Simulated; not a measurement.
# Ga2Na2As4K4, PBE: a self-consistent calculation at fixed positions

Program: an electronic-structure code (development build), plane waves with its own PAW datasets. The cell is a slab in vacuum. It was generated, and needn't be a real material.

## Input

Lengths are in Å, energies in eV and positions fractional. Keys for the starting density, mixing and convergence are left out.

```yaml
crystal:
  lattice:
    - [6.758322, 0.0, 0.0]
    - [3.631517, 7.911217, 0.0]
    - [0.0, 0.0, 23.31367446]
  atoms:
    - { symbol: Ga, position: [0.573554, 0.862927, 0.43638121] }
    - { symbol: Ga, position: [0.633192, 0.742084, 0.56537812] }
    - { symbol: Na, position: [0.124757, 0.734058, 0.56718019] }
    - { symbol: Na, position: [0.052305, 0.885319, 0.42801608] }
    - { symbol: As, position: [0.640906, 0.145261, 0.39635229] }
    - { symbol: As, position: [0.567044, 0.507021, 0.60364771] }
    - { symbol: As, position: [0.88596, 0.650699, 0.48308139] }
    - { symbol: As, position: [0.279454, 0.988268, 0.51729533] }
    - { symbol: K, position: [0.462141, 0.509319, 0.45331184] }
    - { symbol: K, position: [0.671704, 0.153161, 0.55226135] }
    - { symbol: K, position: [0.075306, 0.309657, 0.40873166] }
    - { symbol: K, position: [0.06776, 0.353483, 0.57832323] }
kpoints:
  mp_grid: { grid: [3, 3, 1], shift: [0.5, 0.0, 0.0] }
magnetization:
  spin_polarized: false
scf:
  occupations: { method: fermi_dirac }
hamiltonian:
  pseudopotentials: { kind: paw }
  xc: pbe
basis:
  ecutwfc: 420
efield:
  axis: 3
  dipole_correction: true
```

## Result

- Free energy: -36116.4910 eV per cell, -3009.7076 eV per atom (its zero depends on the PAW datasets)
- Energy extrapolated to zero smearing: -36116.3703 eV per cell
- Valence electrons: 140
- k-points at the start of the run: 5
- Spin: not polarised

Electrons near each atom are the smooth valence density's integral over a sphere (radii in Å: Ga 1.40, Na 1.40, As 1.40, K 1.40). The spheres may overlap, only waves up to 11 Å⁻¹ are summed, and the values aren't ionic charges.

| Atom | Electrons |
|---|---|
| Ga 1 | 11.87 |
| Ga 2 | 11.97 |
| Na 3 | 8.29 |
| Na 4 | 8.29 |
| As 5 | 13.80 |
| As 6 | 13.95 |
| As 7 | 14.14 |
| As 8 | 13.96 |
| K 9 | 7.85 |
| K 10 | 7.84 |
| K 11 | 7.82 |
| K 12 | 7.86 |

Long-wave Fourier components of the smooth valence density, as its integral over the cell times exp(-iG·r), in electrons:

| h k l | d, Å | Re | Im |
|---|---|---|---|
| 0 0 1 | 23.314 | -125 | -0.40 |
| 0 0 2 | 11.657 | 86.8 | 0.27 |
| 0 1 0 | 7.911 | 2.02 | 17.3 |
| 0 0 3 | 7.771 | -38.2 | 0.56 |
| 0 1 1 | 7.492 | -10.3 | -33.6 |
| 0 1 -1 | 7.492 | 4.09 | -3.62 |
| 0 1 2 | 6.546 | 16.3 | 44.2 |
| 0 1 -2 | 6.546 | -4.77 | -1.56 |
| 1 1 0 | 6.285 | -7.29 | -7.19 |
| 1 0 0 | 6.142 | -15.8 | 15.7 |
| 1 1 1 | 6.069 | 20.1 | 13.0 |
| 1 1 -1 | 6.069 | -2.47 | 2.11 |
| 1 0 1 | 5.939 | 14.7 | -15.7 |
| 1 0 -1 | 5.939 | 10.2 | -9.39 |

This state isn't known to be the ground state.
